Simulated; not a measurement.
# Ho2B4C4, r2SCAN: a self-consistent calculation at fixed positions

Program: an electronic-structure code (development build), plane waves with its own PAW datasets. The cell matches entry 1526167 of the Crystallography Open Database, at 0.977 times its volume per atom.

## Input

Lengths are in Å, energies in eV and positions fractional. Keys for the starting density, mixing and convergence are left out.

```yaml
crystal:
  lattice:
    - [5.299182, 0.0, 0.0]
    - [0.0, 5.299182, 0.0]
    - [0.0, 0.0, 3.508151]
  atoms:
    - { symbol: Ho, position: [0.0, 0.0, 0.0] }
    - { symbol: Ho, position: [0.5, 0.5, 0.0] }
    - { symbol: B, position: [0.3626, 0.8626, 0.5] }
    - { symbol: B, position: [0.1374, 0.3626, 0.5] }
    - { symbol: B, position: [0.6374, 0.1374, 0.5] }
    - { symbol: B, position: [0.8626, 0.6374, 0.5] }
    - { symbol: C, position: [0.162, 0.662, 0.5] }
    - { symbol: C, position: [0.338, 0.162, 0.5] }
    - { symbol: C, position: [0.838, 0.338, 0.5] }
    - { symbol: C, position: [0.662, 0.838, 0.5] }
kpoints:
  mp_grid: { grid: [4, 4, 5], shift: [0.0, 0.0, 0.5] }
magnetization:
  spin_polarized: false
scf:
  occupations: { method: fermi_dirac }
  lower_state_search: standard
hamiltonian:
  pseudopotentials: { kind: paw }
  xc: r2scan
basis:
  ecutwfc: 500
```

## Result

- Free energy: -24294.1329 eV per cell, -2429.4133 eV per atom (its zero depends on the PAW datasets)
- Energy extrapolated to zero smearing: -24293.7795 eV per cell
- Valence electrons: 70
- k-points at the start of the run: 42 (the crystal's symmetry wasn't imposed)
- Spin: not polarised

Electrons near each atom are the smooth valence density's integral over a sphere (radii in Å: Ho 1.40, B 1.15, C 1.06). The spheres may overlap, only waves up to 11 Å⁻¹ are summed, and the values aren't ionic charges.

| Atom | Electrons |
|---|---|
| Ho 1 | 19.06 |
| Ho 2 | 19.06 |
| B 3 | 3.91 |
| B 4 | 3.91 |
| B 5 | 3.91 |
| B 6 | 3.91 |
| C 7 | 4.40 |
| C 8 | 4.40 |
| C 9 | 4.40 |
| C 10 | 4.40 |

Long-wave Fourier components of the smooth valence density, as its integral over the cell times exp(-iG·r), in electrons:

| h k l | d, Å | Re | Im |
|---|---|---|---|
| 1 1 0 | 3.747 | 24.7 | 0.00 |
| 1 -1 0 | 3.747 | 24.7 | 0.00 |
| 0 0 1 | 3.508 | 12.0 | 0.00 |
| 0 2 0 | 2.650 | 20.0 | 0.00 |
| 2 0 0 | 2.650 | 20.0 | 0.00 |
| 1 1 1 | 2.561 | 28.1 | 0.00 |
| 1 1 -1 | 2.561 | 28.1 | 0.00 |
| 1 -1 1 | 2.561 | 28.1 | 0.00 |
| 1 -1 -1 | 2.561 | 28.1 | 0.00 |
| 1 2 0 | 2.370 | -2.89 | 0.00 |
| 1 -2 0 | 2.370 | 2.89 | 0.00 |
| 2 1 0 | 2.370 | 2.89 | 0.00 |
| 2 -1 0 | 2.370 | -2.89 | 0.00 |
| 0 2 1 | 2.114 | 23.2 | 0.00 |

This state isn't known to be the ground state.
